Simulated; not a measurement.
# Ce3Au3In3, r2SCAN: a self-consistent calculation at fixed positions

Program: an electronic-structure code (development build), plane waves with its own PAW datasets. The cell matches entry 1510084 of the Crystallography Open Database, at 0.994 times its volume per atom.

## Input

Lengths are in Å, energies in eV and positions fractional. Keys for the starting density, mixing and convergence are left out.

```yaml
crystal:
  lattice:
    - [3.840714, 6.652308, 0.0]
    - [-3.840714, 6.652308, 0.0]
    - [0.0, 0.0, 4.246838]
  atoms:
    - { symbol: Ce, position: [0.585, 0.415, 0.5] }
    - { symbol: Ce, position: [0.415, 0.0, 0.5] }
    - { symbol: Ce, position: [0.0, 0.585, 0.5] }
    - { symbol: Au, position: [0.0, 0.0, 0.5] }
    - { symbol: Au, position: [0.3333, 0.3334, 0.0] }
    - { symbol: Au, position: [0.6667, 0.6666, 0.0] }
    - { symbol: In, position: [0.245, 0.755, 0.0] }
    - { symbol: In, position: [0.755, 0.0, 0.0] }
    - { symbol: In, position: [0.0, 0.245, 0.0] }
kpoints:
  mp_grid: { grid: [3, 3, 4], shift: [0.0, 0.0, 0.0] }
magnetization:
  spin_polarized: false
scf:
  occupations: { method: fermi_dirac, width: 0.0454 }
  lower_state_search: standard
hamiltonian:
  pseudopotentials: { kind: paw }
  xc: r2scan
basis:
  ecutwfc: 500
```

## Result

- Free energy: -76101.1934 eV per cell, -8455.6882 eV per atom (its zero depends on the PAW datasets)
- Energy extrapolated to zero smearing: -76101.1125 eV per cell
- Valence electrons: 132
- k-points at the start of the run: 12
- Spin: not polarised

Electrons near each atom are the smooth valence density's integral over a sphere (radii in Å: Ce 1.40, Au 1.40, In 1.40). The spheres may overlap, only waves up to 11 Å⁻¹ are summed, and the values aren't ionic charges.

| Atom | Electrons |
|---|---|
| Ce 1 | 9.26 |
| Ce 2 | 9.26 |
| Ce 3 | 9.26 |
| Au 4 | 18.00 |
| Au 5 | 17.97 |
| Au 6 | 17.97 |
| In 7 | 11.55 |
| In 8 | 11.55 |
| In 9 | 11.55 |

Long-wave Fourier components of the smooth valence density, as its integral over the cell times exp(-iG·r), in electrons:

| h k l | d, Å | Re | Im |
|---|---|---|---|
| 0 1 0 | 6.652 | 5.19 | 0.00 |
| 1 0 0 | 6.652 | 5.21 | 0.00 |
| 1 1 0 | 6.652 | 5.21 | 0.00 |
| 0 0 1 | 4.247 | 22.5 | 0.00 |
| 1 2 0 | 3.841 | 25.7 | 5.57 |
| 1 -1 0 | 3.841 | 25.7 | 5.57 |
| 2 1 0 | 3.841 | 25.7 | -5.57 |
| 0 1 1 | 3.580 | -13.5 | 0.00 |
| 0 1 -1 | 3.580 | -13.5 | 0.00 |
| 1 0 1 | 3.580 | -13.4 | 0.00 |
| 1 0 -1 | 3.580 | -13.4 | 0.00 |
| 1 1 1 | 3.580 | -13.4 | 0.00 |
| 1 1 -1 | 3.580 | -13.4 | 0.00 |
| 0 2 0 | 3.326 | 2.10 | 0.00 |

This state isn't known to be the ground state.
